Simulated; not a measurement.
# Hg4Cd4Br4Li4, LDA: a self-consistent calculation at fixed positions

Program: an electronic-structure code (development build), plane waves with its own PAW datasets. The cell is a known structure type with other elements put in, at an estimated volume. It was generated, and needn't be a real material.

## Input

Lengths are in Å, energies in eV and positions fractional. Keys for the starting density, mixing and convergence are left out.

```yaml
crystal:
  lattice:
    - [8.887869, 0.0, 0.0]
    - [4.443934, -9.064776, 0.0]
    - [0.0, 0.0, -4.550697]
  atoms:
    - { symbol: Hg, position: [0.7382, 0.0, 0.5] }
    - { symbol: Hg, position: [0.2618, 0.0, 0.5] }
    - { symbol: Hg, position: [0.8529, 0.2942, 0.5] }
    - { symbol: Hg, position: [0.1471, 0.7058, 0.5] }
    - { symbol: Cd, position: [0.5736, 0.2794, 0.0] }
    - { symbol: Cd, position: [0.4264, 0.7206, 0.0] }
    - { symbol: Cd, position: [0.853, 0.7206, 0.0] }
    - { symbol: Cd, position: [0.147, 0.2794, 0.0] }
    - { symbol: Br, position: [0.7525, 0.495, 0.0] }
    - { symbol: Br, position: [0.2475, 0.505, 0.0] }
    - { symbol: Br, position: [0.5, 0.0, 0.0] }
    - { symbol: Br, position: [0.0, 0.0, 0.0] }
    - { symbol: Li, position: [0.6078, 0.2586, 0.5] }
    - { symbol: Li, position: [0.3922, 0.7414, 0.5] }
    - { symbol: Li, position: [0.8664, 0.7414, 0.5] }
    - { symbol: Li, position: [0.1336, 0.2586, 0.5] }
kpoints:
  mp_grid: { grid: [3, 2, 4], shift: [0.5, 0.5, 0.0] }
magnetization:
  spin_polarized: false
scf:
  occupations: { method: fermi_dirac, width: 0.0154 }
  lower_state_search: "off"
hamiltonian:
  pseudopotentials: { kind: paw }
  xc: lda
basis:
  ecutwfc: 420
```

## Result

- Free energy: -98140.7189 eV per cell, -6133.7949 eV per atom (its zero depends on the PAW datasets)
- Energy extrapolated to zero smearing: -98140.7161 eV per cell
- Valence electrons: 200
- k-points at the start of the run: 9
- Spin: not polarised

Electrons near each atom are the smooth valence density's integral over a sphere (radii in Å: Hg 1.40, Cd 1.40, Br 1.40, Li 1.40). The spheres may overlap, only waves up to 11 Å⁻¹ are summed, and the values aren't ionic charges.

| Atom | Electrons |
|---|---|
| Hg 1 | 18.59 |
| Hg 2 | 18.59 |
| Hg 3 | 18.62 |
| Hg 4 | 18.62 |
| Cd 5 | 18.78 |
| Cd 6 | 18.78 |
| Cd 7 | 18.79 |
| Cd 8 | 18.79 |
| Br 9 | 6.07 |
| Br 10 | 6.07 |
| Br 11 | 6.02 |
| Br 12 | 5.97 |
| Li 13 | 3.39 |
| Li 14 | 3.39 |
| Li 15 | 3.39 |
| Li 16 | 3.39 |

Long-wave Fourier components of the smooth valence density, as its integral over the cell times exp(-iG·r), in electrons:

| h k l | d, Å | Re | Im |
|---|---|---|---|
| 0 1 0 | 9.065 | 13.1 | 0.00 |
| 1 0 0 | 7.981 | 8.46 | 0.00 |
| 1 1 0 | 7.981 | 8.45 | 0.00 |
| 1 2 0 | 4.997 | -19.9 | 0.00 |
| 1 -1 0 | 4.997 | -19.9 | 0.00 |
| 0 0 1 | 4.551 | 12.2 | 0.00 |
| 0 2 0 | 4.532 | -46.6 | 0.00 |
| 2 1 0 | 4.444 | -48.4 | 0.00 |
| 0 1 1 | 4.067 | -33.4 | 0.00 |
| 0 1 -1 | 4.067 | -33.4 | 0.00 |
| 2 0 0 | 3.990 | -27.4 | 0.00 |
| 2 2 0 | 3.990 | -27.4 | 0.00 |
| 1 0 1 | 3.953 | -24.5 | 0.00 |
| 1 0 -1 | 3.953 | -24.5 | 0.00 |

This state isn't known to be the ground state.
